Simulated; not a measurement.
# Co3Pd3Tl3, PBE: a self-consistent calculation at fixed positions

Program: an electronic-structure code (development build), plane waves with its own PAW datasets. The cell is a known structure type with other elements put in, then strained and with its atoms displaced. It was generated, and needn't be a real material.

## Input

Lengths are in Å, energies in eV and positions fractional. Keys for the starting density, mixing and convergence are left out.

```yaml
crystal:
  lattice:
    - [7.236471, 0.137819, -0.016733]
    - [-3.49888, 6.124955, -0.180931]
    - [-0.008559, -0.111804, 3.558698]
  atoms:
    - { symbol: Co, position: [0.581976, 0.996647, 0.499694] }
    - { symbol: Co, position: [0.415906, 0.414845, 0.503621] }
    - { symbol: Co, position: [0.001585, 0.581413, 0.495876] }
    - { symbol: Pd, position: [0.999771, 0.008598, 0.493848] }
    - { symbol: Tl, position: [0.238196, 0.002182, 0.998214] }
    - { symbol: Tl, position: [0.756075, 0.763101, 0.011053] }
    - { symbol: Tl, position: [0.006088, 0.25127, 0.004647] }
    - { symbol: Pd, position: [0.335328, 0.669537, 0.006106] }
    - { symbol: Pd, position: [0.663262, 0.328519, 0.001891] }
kpoints:
  mp_grid: { grid: [3, 3, 5], shift: [0.0, 0.0, 0.5] }
magnetization:
  spin_polarized: false
scf:
  occupations: { method: fermi_dirac }
  lower_state_search: "off"
hamiltonian:
  pseudopotentials: { kind: paw }
  xc: pbe
basis:
  ecutwfc: 420
```

## Result

- Free energy: -70622.0534 eV per cell, -7846.8948 eV per atom (its zero depends on the PAW datasets)
- Energy extrapolated to zero smearing: -70621.7529 eV per cell
- Valence electrons: 144
- k-points at the start of the run: 23
- Spin: not polarised

Electrons near each atom are the smooth valence density's integral over a sphere (radii in Å: Co 1.39, Pd 1.40, Tl 1.40). The spheres may overlap, only waves up to 11 Å⁻¹ are summed, and the values aren't ionic charges.

| Atom | Electrons |
|---|---|
| Co 1 | 16.16 |
| Co 2 | 16.14 |
| Co 3 | 16.13 |
| Pd 4 | 17.98 |
| Tl 5 | 11.58 |
| Tl 6 | 11.56 |
| Tl 7 | 11.62 |
| Pd 8 | 17.23 |
| Pd 9 | 17.20 |

Long-wave Fourier components of the smooth valence density, as its integral over the cell times exp(-iG·r), in electrons:

| h k l | d, Å | Re | Im |
|---|---|---|---|
| 1 0 0 | 6.349 | 0.20 | -0.79 |
| 0 1 0 | 6.181 | 0.88 | -1.14 |
| 1 -1 0 | 6.141 | 0.39 | 1.80 |
| 1 1 0 | 3.641 | 14.4 | 9.40 |
| 2 -1 0 | 3.616 | 15.0 | -9.24 |
| 0 0 1 | 3.554 | -3.40 | -1.95 |
| 1 -2 0 | 3.523 | 16.9 | 11.1 |
| 2 0 0 | 3.175 | 19.4 | -1.24 |
| 0 1 -1 | 3.167 | -7.33 | 0.56 |
| 1 0 -1 | 3.147 | -7.49 | 0.89 |
| 1 -1 1 | 3.114 | -6.22 | -0.67 |
| 0 2 0 | 3.091 | 17.5 | 0.48 |
| 2 -2 0 | 3.071 | 18.9 | 0.55 |
| 1 0 1 | 3.057 | -6.42 | -1.00 |

This state isn't known to be the ground state.
